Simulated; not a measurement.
# CuO2Ca2Na2, r2SCAN with spin-orbit coupling: a self-consistent calculation at fixed positions

Program: an electronic-structure code (development build), plane waves with its own PAW datasets. The cell is a known structure type with other elements put in, then strained and with its atoms displaced. It was generated, and needn't be a real material.

## Input

Lengths are in Å, energies in eV and positions fractional. Keys for the starting density, mixing and convergence are left out.

```yaml
crystal:
  lattice:
    - [0.023098, 3.636279, 0.008997]
    - [3.599753, 0.023098, 0.009534]
    - [1.790189, 1.809647, -8.033978]
  atoms:
    - { symbol: Cu, position: [0.967817, 0.996379, 0.014335], spin: 1, spin_axis: [0.00635, 0.99998, 0.00247] }
    - { symbol: O, position: [0.469026, 0.953712, 0.016714] }
    - { symbol: O, position: [0.000301, 0.528457, 0.008665] }
    - { symbol: Ca, position: [0.382606, 0.383044, 0.190983] }
    - { symbol: Ca, position: [0.603043, 0.620442, 0.824617] }
    - { symbol: Na, position: [0.125575, 0.181166, 0.675643] }
    - { symbol: Na, position: [0.821072, 0.815057, 0.342529] }
kpoints:
  mp_grid: { grid: [5, 5, 3], shift: [0.5, 0.0, 0.0] }
magnetization:
  noncollinear: true
  spin_orbit: true
scf:
  occupations: { method: cold, width: 0.1126 }
hamiltonian:
  pseudopotentials: { kind: paw_fr }
  xc: r2scan
basis:
  ecutwfc: 500
```

## Result

- Free energy: -14383.8023 eV per cell, -2054.8289 eV per atom (its zero depends on the PAW datasets)
- Energy extrapolated to zero smearing: -14383.8027 eV per cell
- Valence electrons: 69
- k-points at the start of the run: 75
- Spin: spinor wavefunctions
- Total spin moment of the cell: about (0.0, 0.2, 0.0) μB

Electrons near each atom are the smooth valence density's integral over a sphere (radii in Å: Cu 1.40, O 0.95, Ca 1.40, Na 1.40). The spheres may overlap, only waves up to 11 Å⁻¹ are summed, and the values aren't ionic charges. The spin moments are the program's own, under a smooth weight round each atom that overlaps its neighbours', so an atom can show some of a neighbour's spin and they needn't add up to the total.

| Atom | Electrons | Spin moment (x, y, z), μB |
|---|---|---|
| Cu 1 | 20.57 | 0.00, 0.07, 0.00 |
| O 2 | 5.87 | 0.00, 0.03, 0.00 |
| O 3 | 5.90 | 0.00, 0.03, 0.00 |
| Ca 4 | 8.82 | 0.00, 0.01, 0.00 |
| Ca 5 | 8.79 | 0.00, 0.02, 0.00 |
| Na 6 | 8.55 | 0.00, 0.01, 0.00 |
| Na 7 | 8.54 | 0.00, 0.01, 0.00 |

Long-wave Fourier components of the smooth valence density, as its integral over the cell times exp(-iG·r), in electrons:

| h k l | d, Å | Re | Im |
|---|---|---|---|
| 0 0 1 | 8.043 | 28.5 | -2.43 |
| 0 0 2 | 4.021 | 9.80 | -2.82 |
| 1 0 0 | 3.550 | 13.5 | 3.06 |
| 1 0 1 | 3.543 | 9.89 | 1.71 |
| 0 1 0 | 3.517 | 11.8 | 2.77 |
| 0 1 1 | 3.509 | 12.1 | 1.32 |
| 1 0 -1 | 3.016 | 4.21 | 0.45 |
| 1 0 2 | 3.002 | 1.68 | -0.79 |
| 0 1 -1 | 2.996 | 4.47 | 3.18 |
| 0 1 2 | 2.981 | 1.12 | 0.76 |
| 0 0 3 | 2.681 | 24.0 | -6.37 |
| 1 1 1 | 2.575 | 27.3 | 2.59 |
| 1 -1 0 | 2.542 | 26.8 | 4.53 |
| 1 1 0 | 2.457 | 0.75 | 0.75 |

A later search on this cell and these settings reached a state 2.9 meV per atom lower, so the state above isn't the ground state.
